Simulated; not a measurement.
# Pb2Tl4Zr2Se8, PBE: a self-consistent calculation at fixed positions

Program: an electronic-structure code (development build), plane waves with its own PAW datasets. The cell is a slab in vacuum. It was generated, and needn't be a real material.

## Input

Lengths are in Å, energies in eV and positions fractional. Keys for the starting density, mixing and convergence are left out.

```yaml
crystal:
  lattice:
    - [11.172531, 0.0, 0.0]
    - [-1.03408, -9.198908, 0.0]
    - [0.0, 0.0, 12.330845]
  atoms:
    - { symbol: Pb, position: [0.19911, 0.711823, 0.358543] }
    - { symbol: Pb, position: [0.308528, 0.969104, 0.039096] }
    - { symbol: Tl, position: [0.253766, 0.21903, 0.313237] }
    - { symbol: Tl, position: [0.935327, 0.367302, 0.162649] }
    - { symbol: Tl, position: [0.300906, 0.408468, 0.04846] }
    - { symbol: Tl, position: [0.60019, 0.276532, 0.233306] }
    - { symbol: Zr, position: [0.958638, 0.859293, 0.147888] }
    - { symbol: Zr, position: [0.591023, 0.778899, 0.249121] }
    - { symbol: Se, position: [0.112005, 0.126191, 0.059571] }
    - { symbol: Se, position: [0.791166, 0.614004, 0.192594] }
    - { symbol: Se, position: [0.432132, 0.55567, 0.309429] }
    - { symbol: Se, position: [0.739337, 0.016291, 0.187274] }
    - { symbol: Se, position: [0.037389, 0.937487, 0.349083] }
    - { symbol: Se, position: [0.115802, 0.668069, 0.109077] }
    - { symbol: Se, position: [0.515686, 0.769967, 0.046469] }
    - { symbol: Se, position: [0.421129, 0.003445, 0.294269] }
kpoints:
  mp_grid: { grid: [2, 2, 1], shift: [0.5, 0.0, 0.0] }
magnetization:
  spin_polarized: false
scf:
  occupations: { method: fermi_dirac }
  lower_state_search: "off"
hamiltonian:
  pseudopotentials: { kind: paw }
  xc: pbe
basis:
  ecutwfc: 420
```

## Result

- Free energy: -121716.1139 eV per cell, -7607.2571 eV per atom (its zero depends on the PAW datasets)
- Energy extrapolated to zero smearing: -121716.0848 eV per cell
- Valence electrons: 232
- k-points at the start of the run: 2
- Spin: not polarised

Electrons near each atom are the smooth valence density's integral over a sphere (radii in Å: Pb 1.40, Tl 1.40, Zr 1.40, Se 1.40). The spheres may overlap, only waves up to 11 Å⁻¹ are summed, and the values aren't ionic charges.

| Atom | Electrons |
|---|---|
| Pb 1 | 11.77 |
| Pb 2 | 11.80 |
| Tl 3 | 11.14 |
| Tl 4 | 11.13 |
| Tl 5 | 11.11 |
| Tl 6 | 11.13 |
| Zr 7 | 9.71 |
| Zr 8 | 9.78 |
| Se 9 | 14.92 |
| Se 10 | 14.95 |
| Se 11 | 14.93 |
| Se 12 | 14.95 |
| Se 13 | 14.89 |
| Se 14 | 14.91 |
| Se 15 | 14.89 |
| Se 16 | 14.87 |

Long-wave Fourier components of the smooth valence density, as its integral over the cell times exp(-iG·r), in electrons:

| h k l | d, Å | Re | Im |
|---|---|---|---|
| 0 0 1 | 12.331 | 60.2 | -163 |
| 1 0 0 | 11.103 | -3.88 | -33.2 |
| 0 1 0 | 9.199 | 24.7 | 32.2 |
| 1 0 1 | 8.251 | 1.41 | 1.08 |
| 1 0 -1 | 8.251 | 11.6 | -7.63 |
| 1 -1 0 | 7.508 | 12.6 | -1.37 |
| 0 1 1 | 7.373 | 25.0 | -9.20 |
| 0 1 -1 | 7.373 | -17.5 | 18.7 |
| 1 1 0 | 6.724 | 1.47 | -9.26 |
| 1 -1 1 | 6.412 | -5.56 | 6.42 |
| 1 -1 -1 | 6.412 | 7.23 | 18.3 |
| 0 0 2 | 6.165 | -42.2 | -34.7 |
| 1 1 1 | 5.903 | -15.0 | -18.3 |
| 1 1 -1 | 5.903 | -23.2 | -15.8 |

This state isn't known to be the ground state.
